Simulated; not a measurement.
# Cd6Tb2, PBE: a self-consistent calculation at fixed positions

Program: an electronic-structure code (development build), plane waves with its own PAW datasets. The cell is strained, with displaced atoms. It was generated, and needn't be a real material.

## Input

Lengths are in Å, energies in eV and positions fractional. Keys for the starting density, mixing and convergence are left out.

```yaml
crystal:
  lattice:
    - [3.898216, 5.826327, 0.150401]
    - [3.410958, -5.517049, -0.185362]
    - [0.024357, -0.148476, -4.897328]
  atoms:
    - { symbol: Cd, position: [0.303345, 0.130655, 0.713827], spin: 0.0 }
    - { symbol: Cd, position: [0.70302, 0.893507, 0.294638], spin: 0.0 }
    - { symbol: Cd, position: [0.096875, 0.315708, 0.211747], spin: 0.0 }
    - { symbol: Cd, position: [0.910198, 0.723098, 0.759836], spin: 0.0 }
    - { symbol: Cd, position: [0.843764, 0.198727, 0.750432], spin: 0.0 }
    - { symbol: Cd, position: [0.126295, 0.798046, 0.248142], spin: 0.0 }
    - { symbol: Tb, position: [0.357231, 0.625399, 0.74445], spin: 6.0 }
    - { symbol: Tb, position: [0.6226, 0.408314, 0.26255], spin: 6.0 }
kpoints:
  mp_grid: { grid: [3, 3, 4], shift: [0.0, 0.5, 0.5] }
magnetization:
  spin_polarized: true
scf:
  occupations: { method: fermi_dirac }
hamiltonian:
  pseudopotentials: { kind: paw }
  xc: pbe
basis:
  ecutwfc: 420
```

## Result

- Free energy: -69415.7750 eV per cell, -8676.9719 eV per atom (its zero depends on the PAW datasets)
- Energy extrapolated to zero smearing: -69415.5115 eV per cell
- Valence electrons: 158
- k-points at the start of the run: 18
- Spin: collinear
- Total spin moment of the cell: about 11.8 μB

Electrons near each atom are the smooth valence density's integral over a sphere (radii in Å: Cd 1.40, Tb 1.40). The spheres may overlap, only waves up to 11 Å⁻¹ are summed, and the values aren't ionic charges. The spin moments are the program's own, from other spheres that don't overlap.

| Atom | Electrons | Spin moment, μB |
|---|---|---|
| Cd 1 | 18.77 | 0.00 |
| Cd 2 | 18.78 | 0.00 |
| Cd 3 | 18.79 | 0.00 |
| Cd 4 | 18.80 | 0.00 |
| Cd 5 | 18.74 | 0.00 |
| Cd 6 | 18.77 | 0.00 |
| Tb 7 | 16.70 | 5.78 |
| Tb 8 | 16.70 | 5.77 |

Long-wave Fourier components of the smooth valence density, as its integral over the cell times exp(-iG·r), in electrons:

| h k l | d, Å | Re | Im |
|---|---|---|---|
| 1 0 0 | 6.378 | 19.4 | 0.28 |
| 0 1 0 | 5.899 | 1.85 | 2.04 |
| 1 -1 0 | 5.649 | 7.52 | 0.54 |
| 0 0 1 | 4.891 | -4.94 | 0.72 |
| 1 0 -1 | 3.923 | -0.23 | -1.99 |
| 0 1 1 | 3.846 | -2.21 | 1.96 |
| 1 0 1 | 3.840 | 15.2 | -3.79 |
| 1 -1 -1 | 3.813 | -6.20 | 4.36 |
| 0 1 -1 | 3.688 | -9.82 | -6.15 |
| 1 1 0 | 3.644 | 4.68 | 7.69 |
| 1 -1 1 | 3.591 | 1.55 | 0.21 |
| 2 -1 0 | 3.469 | -18.0 | -0.35 |
| 1 -2 0 | 3.235 | -15.3 | -0.94 |
| 2 0 0 | 3.189 | -19.7 | -0.92 |

This state isn't known to be the ground state. An open f shell has many self-consistent states, and a run often ends in a higher one.
